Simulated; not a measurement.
# Ge4Co4Er4, r2SCAN: a self-consistent calculation at fixed positions

Program: an electronic-structure code (development build), plane waves with its own PAW datasets. The cell is a known structure type with other elements put in, at an estimated volume. It was generated, and needn't be a real material.

## Input

Lengths are in Å, energies in eV and positions fractional. Keys for the starting density, mixing and convergence are left out.

```yaml
crystal:
  lattice:
    - [6.750461, 0.0, 0.0]
    - [0.0, 4.273454, 0.0]
    - [0.0, 0.0, 7.077433]
  atoms:
    - { symbol: Ge, position: [0.756, 0.25, 0.623] }
    - { symbol: Ge, position: [0.744, 0.75, 0.123] }
    - { symbol: Ge, position: [0.256, 0.25, 0.877] }
    - { symbol: Ge, position: [0.244, 0.75, 0.377] }
    - { symbol: Co, position: [0.142, 0.25, 0.561] }
    - { symbol: Co, position: [0.358, 0.75, 0.061] }
    - { symbol: Co, position: [0.642, 0.25, 0.939] }
    - { symbol: Co, position: [0.858, 0.75, 0.439] }
    - { symbol: Er, position: [0.021, 0.25, 0.18] }
    - { symbol: Er, position: [0.479, 0.75, 0.68] }
    - { symbol: Er, position: [0.521, 0.25, 0.32] }
    - { symbol: Er, position: [0.979, 0.75, 0.82] }
kpoints:
  mp_grid: { grid: [3, 4, 3], shift: [0.0, 0.5, 0.5] }
magnetization:
  spin_polarized: false
scf:
  occupations: { method: fermi_dirac, width: 0.0336 }
  lower_state_search: standard
hamiltonian:
  pseudopotentials: { kind: paw }
  xc: r2scan
basis:
  ecutwfc: 500
```

## Result

- Free energy: -86127.5184 eV per cell, -7177.2932 eV per atom (its zero depends on the PAW datasets)
- Energy extrapolated to zero smearing: -86127.3565 eV per cell
- Valence electrons: 212
- k-points at the start of the run: 8
- Spin: not polarised

Electrons near each atom are the smooth valence density's integral over a sphere (radii in Å: Ge 1.40, Co 1.39, Er 1.40). The spheres may overlap, only waves up to 11 Å⁻¹ are summed, and the values aren't ionic charges.

| Atom | Electrons |
|---|---|
| Ge 1 | 13.29 |
| Ge 2 | 13.29 |
| Ge 3 | 13.29 |
| Ge 4 | 13.29 |
| Co 5 | 16.71 |
| Co 6 | 16.71 |
| Co 7 | 16.71 |
| Co 8 | 16.71 |
| Er 9 | 20.11 |
| Er 10 | 20.11 |
| Er 11 | 20.11 |
| Er 12 | 20.11 |

Long-wave Fourier components of the smooth valence density, as its integral over the cell times exp(-iG·r), in electrons:

| h k l | d, Å | Re | Im |
|---|---|---|---|
| 1 0 1 | 4.885 | -5.39 | 0.00 |
| 1 0 -1 | 4.885 | -5.39 | 0.00 |
| 0 1 1 | 3.658 | -8.12 | 0.00 |
| 0 1 -1 | 3.658 | 8.12 | 0.00 |
| 0 0 2 | 3.539 | -0.39 | 0.00 |
| 2 0 0 | 3.375 | 7.44 | 0.00 |
| 1 1 1 | 3.216 | 5.55 | 0.00 |
| 1 1 -1 | 3.216 | 5.55 | 0.00 |
| 1 -1 1 | 3.216 | -5.55 | 0.00 |
| 1 -1 -1 | 3.216 | -5.55 | 0.00 |
| 1 0 2 | 3.134 | 5.76 | 0.00 |
| 1 0 -2 | 3.134 | -5.76 | 0.00 |
| 2 0 1 | 3.046 | 2.74 | 0.00 |
| 2 0 -1 | 3.046 | -2.74 | 0.00 |

This state isn't known to be the ground state.
